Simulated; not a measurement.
# F8O4As4, r2SCAN: a self-consistent calculation at fixed positions

Program: an electronic-structure code (development build), plane waves with its own PAW datasets. The cell is a known structure type with other elements put in, at an estimated volume. It was generated, and needn't be a real material.

## Input

Lengths are in Å, energies in eV and positions fractional. Keys for the starting density, mixing and convergence are left out.

```yaml
crystal:
  lattice:
    - [5.563885, 0.0, 0.0]
    - [0.0, 7.346298, 0.0]
    - [0.0, 0.0, 6.144892]
  atoms:
    - { symbol: F, position: [0.15, 0.399, 0.283] }
    - { symbol: F, position: [0.85, 0.601, 0.783] }
    - { symbol: F, position: [0.35, 0.399, 0.783] }
    - { symbol: F, position: [0.65, 0.601, 0.283] }
    - { symbol: O, position: [0.246, 0.095, 0.115] }
    - { symbol: O, position: [0.754, 0.905, 0.615] }
    - { symbol: O, position: [0.254, 0.095, 0.615] }
    - { symbol: O, position: [0.746, 0.905, 0.115] }
    - { symbol: As, position: [0.038, 0.1917, 0.25] }
    - { symbol: As, position: [0.962, 0.8083, 0.75] }
    - { symbol: As, position: [0.462, 0.1917, 0.75] }
    - { symbol: As, position: [0.538, 0.8083, 0.25] }
    - { symbol: F, position: [0.883, 0.273, 0.034] }
    - { symbol: F, position: [0.117, 0.727, 0.534] }
    - { symbol: F, position: [0.617, 0.273, 0.534] }
    - { symbol: F, position: [0.383, 0.727, 0.034] }
kpoints:
  mp_grid: { grid: [3, 3, 3], shift: [0.5, 0.0, 0.5] }
magnetization:
  spin_polarized: false
scf:
  occupations: { method: cold, width: 0.0518 }
  lower_state_search: "off"
hamiltonian:
  pseudopotentials: { kind: paw }
  xc: r2scan
basis:
  ecutwfc: 500
```

## Result

- Free energy: -28198.8592 eV per cell, -1762.4287 eV per atom (its zero depends on the PAW datasets)
- Energy extrapolated to zero smearing: -28198.8573 eV per cell
- Valence electrons: 140
- k-points at the start of the run: 8
- Spin: not polarised

Electrons near each atom are the smooth valence density's integral over a sphere (radii in Å: F 0.96, O 0.95, As 1.40). The spheres may overlap, only waves up to 11 Å⁻¹ are summed, and the values aren't ionic charges.

| Atom | Electrons |
|---|---|
| F 1 | 6.81 |
| F 2 | 6.81 |
| F 3 | 6.81 |
| F 4 | 6.81 |
| O 5 | 5.79 |
| O 6 | 5.79 |
| O 7 | 5.79 |
| O 8 | 5.79 |
| As 9 | 16.40 |
| As 10 | 16.40 |
| As 11 | 16.40 |
| As 12 | 16.40 |
| F 13 | 6.79 |
| F 14 | 6.79 |
| F 15 | 6.79 |
| F 16 | 6.79 |

Long-wave Fourier components of the smooth valence density, as its integral over the cell times exp(-iG·r), in electrons:

| h k l | d, Å | Re | Im |
|---|---|---|---|
| 0 1 0 | 7.346 | 12.9 | 0.00 |
| 1 1 0 | 4.435 | -17.8 | 0.00 |
| 1 -1 0 | 4.435 | 17.8 | 0.00 |
| 0 2 0 | 3.673 | -40.5 | 0.00 |
| 1 1 1 | 3.596 | -50.9 | -15.4 |
| 1 1 -1 | 3.596 | 50.9 | -15.4 |
| 1 -1 1 | 3.596 | 50.9 | 15.4 |
| 1 -1 -1 | 3.596 | -50.9 | 15.4 |
| 0 0 2 | 3.072 | -37.4 | -18.3 |
| 1 2 0 | 3.065 | -10.2 | 0.00 |
| 1 -2 0 | 3.065 | 10.2 | 0.00 |
| 0 1 2 | 2.834 | 0.90 | -19.6 |
| 0 1 -2 | 2.834 | 0.90 | 19.6 |
| 2 0 0 | 2.782 | 12.1 | 0.00 |

This state isn't known to be the ground state.
